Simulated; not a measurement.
# Cl8Nb2, a composed functional: a self-consistent calculation at fixed positions

Program: an electronic-structure code (development build), plane waves with its own PAW datasets. The cell is strained, with displaced atoms. It was generated, and needn't be a real material.

## Input

Lengths are in Å, energies in eV and positions fractional. Keys for the starting density, mixing and convergence are left out.

```yaml
crystal:
  lattice:
    - [0.001708, 6.727276, 0.009793]
    - [3.903279, -3.356308, 4.41851]
    - [4.183215, 3.358345, -4.403418]
  atoms:
    - { symbol: Cl, position: [0.720007, 0.224061, 0.853299] }
    - { symbol: Cl, position: [0.302514, 0.802599, 0.146501] }
    - { symbol: Cl, position: [0.279991, 0.77637, 0.690068] }
    - { symbol: Cl, position: [0.19791, 0.239758, 0.30959] }
    - { symbol: Cl, position: [0.713919, 0.274036, 0.336955] }
    - { symbol: Cl, position: [0.746489, 0.712132, 0.697513] }
    - { symbol: Cl, position: [0.261405, 0.239389, 0.81035] }
    - { symbol: Cl, position: [0.736042, 0.728498, 0.197473] }
    - { symbol: Nb, position: [0.243583, 0.010092, 0.994245] }
    - { symbol: Nb, position: [0.820306, 0.976641, 0.978504] }
kpoints:
  mp_grid: { grid: [4, 3, 3], shift: [0.5, 0.0, 0.0] }
magnetization:
  spin_polarized: false
scf:
  occupations: { method: fermi_dirac }
  lower_state_search: "off"
hamiltonian:
  pseudopotentials: { kind: paw }
  xc: { exchange: { rpw86: 0.87, pbe: 0.13 }, correlation: vwn5 }
basis:
  ecutwfc: 420
```

## Result

- Free energy: -18167.9649 eV per cell, -1816.7965 eV per atom (its zero depends on the PAW datasets)
- Energy extrapolated to zero smearing: -18167.9588 eV per cell
- Valence electrons: 82
- k-points at the start of the run: 18
- Spin: not polarised

Electrons near each atom are the smooth valence density's integral over a sphere (radii in Å: Cl 1.28, Nb 1.40). The spheres may overlap, only waves up to 11 Å⁻¹ are summed, and the values aren't ionic charges.

| Atom | Electrons |
|---|---|
| Cl 1 | 6.27 |
| Cl 2 | 6.36 |
| Cl 3 | 6.34 |
| Cl 4 | 6.30 |
| Cl 5 | 6.17 |
| Cl 6 | 6.26 |
| Cl 7 | 6.41 |
| Cl 8 | 6.28 |
| Nb 9 | 11.75 |
| Nb 10 | 11.28 |

Long-wave Fourier components of the smooth valence density, as the integral over the cell of the density times exp(-iG·r), in electrons:

| h k l | d, Å | Re | Im |
|---|---|---|---|
| 0 0 1 | 6.053 | 23.0 | 2.10 |
| 0 1 0 | 5.877 | 22.4 | 0.31 |
| 1 0 0 | 5.359 | 0.37 | -0.48 |
| 1 -1 1 | 5.344 | 5.13 | -1.28 |
| 1 0 1 | 5.172 | 3.56 | -2.31 |
| 1 -1 0 | 5.169 | 6.31 | -4.53 |
| 0 1 -1 | 4.416 | 21.2 | -0.39 |
| 0 1 1 | 4.042 | 17.3 | 3.23 |
| 1 0 -1 | 3.393 | 2.00 | -1.22 |
| 1 -1 2 | 3.387 | -0.94 | 0.73 |
| 2 -1 1 | 3.364 | -13.2 | 0.94 |
| 1 1 0 | 3.331 | 1.24 | -5.96 |
| 1 -2 1 | 3.323 | 3.96 | -2.22 |
| 1 -1 -1 | 3.254 | 3.40 | -1.06 |

This state isn't known to be the ground state.
